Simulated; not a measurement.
# NdAg2In, PBE +U: a self-consistent calculation at fixed positions

Program: an electronic-structure code (development build), plane waves with its own PAW datasets. The cell is strained, with displaced atoms. It was generated, and needn't be a real material.

## Input

Lengths are in Å, energies in eV and positions fractional. Keys for the starting density, mixing and convergence are left out.

```yaml
crystal:
  lattice:
    - [0.010865, 3.582858, 3.521617]
    - [3.551416, 0.042759, 3.489723]
    - [3.597939, 3.597487, -0.003764]
  atoms:
    - { symbol: Nd, position: [0.508188, 0.450472, 0.510099], spin: 3.0 }
    - { symbol: Ag, position: [0.264428, 0.262207, 0.219747], spin: 0.0 }
    - { symbol: Ag, position: [0.707803, 0.708666, 0.799772], spin: 0.0 }
    - { symbol: In, position: [0.002687, 0.998392, 0.974304], spin: 0.0 }
kpoints:
  mp_grid: { grid: [5, 5, 5], shift: [0.5, 0.0, 0.0] }
magnetization:
  spin_polarized: true
scf:
  occupations: { method: cold, width: 0.0122 }
hamiltonian:
  pseudopotentials: { kind: paw }
  xc: pbe
  hubbard:
    projectors: all-electron-ortho-atomic
    sites: [{ species: Nd, l: f, u_eff: 7.37 }]
basis:
  ecutwfc: 420
```

## Result

- Free energy: -28110.4233 eV per cell, -7027.6058 eV per atom (its zero depends on the PAW datasets)
- Energy extrapolated to zero smearing: -28110.4233 eV per cell
- Valence electrons: 65
- k-points at the start of the run: 63
- Spin: collinear
- Total spin moment of the cell: about 3.1 μB

Electrons near each atom are the smooth valence density's integral over a sphere (radii in Å: Nd 1.40, Ag 1.40, In 1.40). The spheres may overlap, only waves up to 11 Å⁻¹ are summed, and the values aren't ionic charges. The spin moments are the program's own, from other spheres that don't overlap.

| Atom | Electrons | Spin moment, μB |
|---|---|---|
| Nd 1 | 11.49 | 3.01 |
| Ag 2 | 18.12 | 0.00 |
| Ag 3 | 18.13 | 0.00 |
| In 4 | 11.46 | -0.01 |

Eigenvalues of the Hubbard occupation matrices (spin up; spin down):

- Nd 1 4f: 0.00 0.00 0.01 0.01 1.00 1.00 1.00; 0.00 0.00 0.00 0.00 0.00 0.00 0.00

Long-wave Fourier components of the smooth valence density, as its integral over the cell times exp(-iG·r), in electrons:

| h k l | d, Å | Re | Im |
|---|---|---|---|
| 0 0 1 | 4.122 | 7.99 | 1.63 |
| 1 1 1 | 4.116 | 3.48 | 0.06 |
| 1 0 0 | 4.100 | -4.72 | -0.17 |
| 0 1 0 | 4.051 | -3.97 | -3.07 |
| 0 1 1 | 3.569 | -12.0 | 2.57 |
| 1 0 1 | 3.568 | -11.8 | -0.39 |
| 1 1 0 | 3.507 | -9.87 | -2.75 |
| 1 1 2 | 2.544 | 32.7 | 3.87 |
| 1 0 -1 | 2.514 | 30.7 | 1.87 |
| 2 1 1 | 2.511 | 31.6 | 5.83 |
| 1 -1 0 | 2.503 | 32.5 | -2.01 |
| 0 1 -1 | 2.491 | 30.1 | 3.83 |
| 1 2 1 | 2.489 | 30.7 | 7.69 |
| 0 1 2 | 2.163 | -4.78 | 1.22 |

This state isn't known to be the ground state. An open f shell has many self-consistent states, and a run often ends in a higher one.
